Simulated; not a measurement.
# Cu6Se8P2, r2SCAN: a self-consistent calculation at fixed positions

Program: an electronic-structure code (development build), plane waves with its own PAW datasets. The cell is a known structure type with other elements put in, at an estimated volume. It was generated, and needn't be a real material.

## Input

Lengths are in Å, energies in eV and positions fractional. Keys for the starting density, mixing and convergence are left out.

```yaml
crystal:
  lattice:
    - [6.777, 0.0, 0.0]
    - [0.0, 7.794599, 0.0]
    - [0.0, 0.0, 6.48326]
  atoms:
    - { symbol: Cu, position: [0.165, 0.0, 0.5] }
    - { symbol: Cu, position: [0.835, 0.5, 0.0] }
    - { symbol: Se, position: [0.33, 0.255, 0.367] }
    - { symbol: Se, position: [0.67, 0.245, 0.867] }
    - { symbol: Se, position: [0.67, 0.755, 0.867] }
    - { symbol: Se, position: [0.33, 0.745, 0.367] }
    - { symbol: P, position: [0.82, 0.0, 0.0] }
    - { symbol: P, position: [0.18, 0.5, 0.5] }
    - { symbol: Cu, position: [0.333, 0.245, 0.99] }
    - { symbol: Cu, position: [0.667, 0.255, 0.49] }
    - { symbol: Cu, position: [0.667, 0.745, 0.49] }
    - { symbol: Cu, position: [0.333, 0.755, 0.99] }
    - { symbol: Se, position: [0.83, 0.0, 0.36] }
    - { symbol: Se, position: [0.17, 0.5, 0.86] }
    - { symbol: Se, position: [0.14, 0.0, 0.875] }
    - { symbol: Se, position: [0.86, 0.5, 0.375] }
kpoints:
  mp_grid: { grid: [3, 3, 3], shift: [0.5, 0.0, 0.5] }
magnetization:
  spin_polarized: false
scf:
  occupations: { method: fermi_dirac }
  lower_state_search: "off"
hamiltonian:
  pseudopotentials: { kind: paw }
  xc: r2scan
basis:
  ecutwfc: 500
```

## Result

- Free energy: -85133.7861 eV per cell, -5320.8616 eV per atom (its zero depends on the PAW datasets)
- Energy extrapolated to zero smearing: -85133.7683 eV per cell
- Valence electrons: 252
- k-points at the start of the run: 8
- Spin: not polarised

Electrons near each atom are the smooth valence density's integral over a sphere (radii in Å: Cu 1.40, Se 1.40, P 1.39). The spheres may overlap, only waves up to 11 Å⁻¹ are summed, and the values aren't ionic charges.

| Atom | Electrons |
|---|---|
| Cu 1 | 18.53 |
| Cu 2 | 18.53 |
| Se 3 | 15.14 |
| Se 4 | 15.14 |
| Se 5 | 15.14 |
| Se 6 | 15.14 |
| P 7 | 4.59 |
| P 8 | 4.59 |
| Cu 9 | 18.58 |
| Cu 10 | 18.58 |
| Cu 11 | 18.58 |
| Cu 12 | 18.58 |
| Se 13 | 15.14 |
| Se 14 | 15.14 |
| Se 15 | 15.18 |
| Se 16 | 15.18 |

Long-wave Fourier components of the smooth valence density, as its integral over the cell times exp(-iG·r), in electrons:

| h k l | d, Å | Re | Im |
|---|---|---|---|
| 1 0 0 | 6.777 | -9.45 | 0.00 |
| 1 1 0 | 5.114 | 0.00 | -20.9 |
| 1 -1 0 | 5.114 | 0.00 | -20.9 |
| 0 1 1 | 4.984 | -22.4 | -0.31 |
| 0 1 -1 | 4.984 | -22.4 | 0.31 |
| 1 0 1 | 4.685 | 1.60 | -21.8 |
| 1 0 -1 | 4.685 | -1.60 | -21.8 |
| 1 1 1 | 4.015 | -12.1 | 1.30 |
| 1 1 -1 | 4.015 | -12.1 | -1.30 |
| 1 -1 1 | 4.015 | -12.1 | 1.30 |
| 1 -1 -1 | 4.015 | -12.1 | -1.30 |
| 0 2 0 | 3.897 | -27.1 | 0.00 |
| 2 0 0 | 3.389 | -90.1 | 0.00 |
| 1 2 0 | 3.378 | 96.3 | 0.00 |

This state isn't known to be the ground state.
